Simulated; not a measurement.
# O4K2Co2H, BLYP: a self-consistent calculation at fixed positions

Program: an electronic-structure code (development build), plane waves with its own PAW datasets. The cell is a crystal's, with a point defect. It was generated, and needn't be a real material.

## Input

Lengths are in Å, energies in eV and positions fractional. Keys for the starting density, mixing and convergence are left out.

```yaml
crystal:
  lattice:
    - [3.787619, 0.007586, 0.009343]
    - [0.007586, 3.772716, 0.015602]
    - [0.019387, 0.032375, 7.894592]
  atoms:
    - { symbol: O, position: [0.748924, 0.277706, 0.996428] }
    - { symbol: O, position: [0.246475, 0.770433, 0.999072] }
    - { symbol: K, position: [0.241224, 0.254179, 0.665245] }
    - { symbol: K, position: [0.744734, 0.76203, 0.338258] }
    - { symbol: Co, position: [0.250044, 0.275748, 0.083287] }
    - { symbol: Co, position: [0.758334, 0.751081, 0.92963] }
    - { symbol: O, position: [0.247612, 0.247524, 0.317768] }
    - { symbol: O, position: [0.741402, 0.749614, 0.686739] }
    - { symbol: H, position: [0.616308, 0.470718, 0.065535] }
kpoints:
  mp_grid: { grid: [5, 5, 3], shift: [0.0, 0.0, 0.5] }
magnetization:
  spin_polarized: false
scf:
  occupations: { method: fermi_dirac }
  lower_state_search: "off"
hamiltonian:
  pseudopotentials: { kind: paw }
  xc: blyp
basis:
  ecutwfc: 420
```

## Result

- Free energy: -15644.8154 eV per cell, -1738.3128 eV per atom (its zero depends on the PAW datasets)
- Energy extrapolated to zero smearing: -15644.6411 eV per cell
- Valence electrons: 77
- k-points at the start of the run: 38
- Spin: not polarised

Electrons near each atom are the smooth valence density's integral over a sphere (radii in Å: O 0.95, K 1.40, Co 1.39, H 0.66). The spheres may overlap, only waves up to 11 Å⁻¹ are summed, and the values aren't ionic charges.

| Atom | Electrons |
|---|---|
| O 1 | 5.88 |
| O 2 | 5.67 |
| K 3 | 7.91 |
| K 4 | 7.93 |
| Co 5 | 17.39 |
| Co 6 | 17.49 |
| O 7 | 5.56 |
| O 8 | 5.54 |
| H 9 | 1.05 |

Long-wave Fourier components of the smooth valence density, as the integral over the cell of the density times exp(-iG·r), in electrons:

| h k l | d, Å | Re | Im |
|---|---|---|---|
| 0 0 1 | 7.894 | 27.7 | -1.17 |
| 0 0 2 | 3.947 | 13.5 | -1.23 |
| 1 0 0 | 3.788 | 0.20 | 0.37 |
| 0 1 0 | 3.773 | -2.66 | 0.12 |
| 1 0 1 | 3.421 | -11.3 | 1.47 |
| 0 1 1 | 3.415 | -14.3 | 1.42 |
| 1 0 -1 | 3.408 | 11.8 | 0.25 |
| 0 1 -1 | 3.393 | 8.79 | -0.11 |
| 1 0 2 | 2.740 | -21.2 | 2.47 |
| 0 1 2 | 2.739 | -23.0 | 4.21 |
| 1 0 -2 | 2.726 | 21.6 | 1.19 |
| 0 1 -2 | 2.716 | 19.7 | -0.87 |
| 1 1 0 | 2.678 | -32.2 | 0.92 |
| 1 -1 0 | 2.668 | 32.8 | 0.65 |

This state isn't known to be the ground state. Spin polarisation was switched off, and a magnetic state may lie much lower.
